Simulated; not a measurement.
# SrMnO3, r2SCAN +U with spin-orbit coupling: a self-consistent calculation at fixed positions

Program: an electronic-structure code (development build), plane waves with its own PAW datasets. The cell is a known structure type with other elements put in, at an estimated volume. It was generated, and needn't be a real material.

## Input

Lengths are in Å, energies in eV and positions fractional. Keys for the starting density, mixing and convergence are left out.

```yaml
crystal:
  lattice:
    - [4.041365, 0.0, 0.0]
    - [0.0, 4.041365, 0.0]
    - [0.0, 0.0, 4.041365]
  atoms:
    - { symbol: Sr, position: [0.0, 0.0, 0.0] }
    - { symbol: Mn, position: [0.5, 0.5, 0.5], spin: 4.5, spin_axis: [-0.43889, 0.43743, -0.78488] }
    - { symbol: O, position: [0.0, 0.0, 0.5] }
    - { symbol: O, position: [0.5, 0.0, 0.0] }
    - { symbol: O, position: [0.0, 0.5, 0.0] }
kpoints:
  mp_grid: { grid: [5, 5, 5], shift: [0.0, 0.0, 0.0] }
magnetization:
  noncollinear: true
  spin_orbit: true
scf:
  occupations: { method: fermi_dirac }
hamiltonian:
  pseudopotentials: { kind: paw_fr }
  xc: r2scan
  hubbard:
    projectors: all-electron-ortho-atomic
    sites: [{ species: Mn, l: d, u_eff: 2.5 }]
basis:
  ecutwfc: 500
```

## Result

- Free energy: -9152.0801 eV per cell, -1830.4160 eV per atom (its zero depends on the PAW datasets)
- Energy extrapolated to zero smearing: -9152.0591 eV per cell
- Valence electrons: 43
- k-points at the start of the run: 63
- Spin: spinor wavefunctions
- Total spin moment of the cell: about (-1.5, 1.5, -2.7) μB

Electrons near each atom are the smooth valence density's integral over a sphere (radii in Å: Sr 1.40, Mn 1.40, O 0.95). The spheres may overlap, only waves up to 11 Å⁻¹ are summed, and the values aren't ionic charges. The spin moments are the program's own, under a smooth weight round each atom that overlaps its neighbours', so an atom can show some of a neighbour's spin and they needn't add up to the total.

| Atom | Electrons | Spin moment (x, y, z), μB |
|---|---|---|
| Sr 1 | 9.39 | 0.17, -0.17, 0.30 |
| Mn 2 | 13.26 | -1.95, 1.94, -3.48 |
| O 3 | 5.65 | 0.18, -0.18, 0.33 |
| O 4 | 5.65 | 0.18, -0.18, 0.33 |
| O 5 | 5.65 | 0.18, -0.18, 0.33 |

Eigenvalues of the Hubbard occupation matrices (spin and orbital together):

- Mn 2 3d: 0.02 0.02 0.03 0.03 0.03 1.00 1.00 1.00 1.00 1.00

Long-wave Fourier components of the smooth valence density, as its integral over the cell times exp(-iG·r), in electrons:

| h k l | d, Å | Re | Im |
|---|---|---|---|
| 0 0 1 | 4.041 | -0.16 | 0.00 |
| 0 1 0 | 4.041 | -0.16 | 0.00 |
| 1 0 0 | 4.041 | -0.16 | 0.00 |
| 0 1 1 | 2.858 | 9.93 | 0.00 |
| 0 1 -1 | 2.858 | 9.93 | 0.00 |
| 1 0 1 | 2.858 | 9.93 | 0.00 |
| 1 0 -1 | 2.858 | 9.93 | 0.00 |
| 1 1 0 | 2.858 | 9.93 | 0.00 |
| 1 -1 0 | 2.858 | 9.93 | 0.00 |
| 1 1 1 | 2.333 | -16.4 | 0.00 |
| 1 1 -1 | 2.333 | -16.4 | 0.00 |
| 1 -1 1 | 2.333 | -16.4 | 0.00 |
| 1 -1 -1 | 2.333 | -16.4 | 0.00 |
| 0 0 2 | 2.021 | 19.3 | 0.00 |

A later search on this cell and these settings reached a state 4.1 meV per atom lower, so the state above isn't the ground state.
